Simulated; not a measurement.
# Cd3K3Si2Ba, a composed functional: a self-consistent calculation at fixed positions

Program: an electronic-structure code (development build), plane waves with its own PAW datasets. The cell is a stack of two films. It was generated, and needn't be a real material.

## Input

Lengths are in Å, energies in eV and positions fractional. Keys for the starting density, mixing and convergence are left out.

```yaml
crystal:
  lattice:
    - [4.688056, -0.045315, -0.194405]
    - [2.304784, 3.906151, -0.115722]
    - [-0.751767, -0.082695, 17.841105]
  atoms:
    - { symbol: Cd, position: [0.440512, 0.700563, 0.169505] }
    - { symbol: Cd, position: [0.768445, 0.029658, 0.388512] }
    - { symbol: Cd, position: [0.090587, 0.361873, 0.611539] }
    - { symbol: K, position: [0.765492, 0.042718, 0.055235] }
    - { symbol: K, position: [0.102405, 0.36425, 0.278329] }
    - { symbol: K, position: [0.4415, 0.691587, 0.500073] }
    - { symbol: Si, position: [0.140181, 0.672545, 0.901355] }
    - { symbol: Si, position: [0.472295, 0.997172, 0.901907] }
    - { symbol: Ba, position: [0.802546, 0.336265, 0.767652] }
kpoints:
  mp_grid: { grid: [5, 5, 1], shift: [0.5, 0.0, 0.5] }
magnetization:
  spin_polarized: false
scf:
  occupations: { method: fermi_dirac }
  lower_state_search: "off"
hamiltonian:
  pseudopotentials: { kind: paw }
  xc: { exchange: pbe, correlation: lyp }
basis:
  ecutwfc: 420
```

## Result

- Free energy: -36588.1812 eV per cell, -4065.3535 eV per atom (its zero depends on the PAW datasets)
- Energy extrapolated to zero smearing: -36588.0605 eV per cell
- Valence electrons: 105
- k-points at the start of the run: 13
- Spin: not polarised

Electrons near each atom are the smooth valence density's integral over a sphere (radii in Å: Cd 1.40, K 1.40, Si 1.40, Ba 1.40). The spheres may overlap, only waves up to 11 Å⁻¹ are summed, and the values aren't ionic charges.

| Atom | Electrons |
|---|---|
| Cd 1 | 18.71 |
| Cd 2 | 18.71 |
| Cd 3 | 18.70 |
| K 4 | 7.87 |
| K 5 | 7.88 |
| K 6 | 7.88 |
| Si 7 | 3.04 |
| Si 8 | 3.06 |
| Ba 9 | 7.35 |

Long-wave Fourier components of the smooth valence density, as its integral over the cell times exp(-iG·r), in electrons:

| h k l | d, Å | Re | Im |
|---|---|---|---|
| 0 0 1 | 17.794 | -15.3 | -14.8 |
| 0 0 2 | 8.897 | -2.89 | -9.93 |
| 0 0 3 | 5.931 | -3.66 | -0.14 |
| 0 0 4 | 4.449 | -23.9 | 4.36 |
| 1 0 0 | 4.054 | 1.21 | 4.68 |
| 1 0 -1 | 4.011 | -18.9 | -17.0 |
| 1 1 0 | 3.982 | 1.99 | -4.32 |
| 1 1 -1 | 3.951 | 5.36 | 10.8 |
| 0 1 0 | 3.928 | -1.32 | -3.01 |
| 1 0 1 | 3.896 | -8.19 | 15.6 |
| 0 1 -1 | 3.844 | -14.1 | 25.1 |
| 0 1 1 | 3.827 | 19.4 | 0.81 |
| 1 1 1 | 3.824 | 16.6 | -16.3 |
| 1 0 -2 | 3.786 | 20.9 | 2.81 |

This state isn't known to be the ground state.
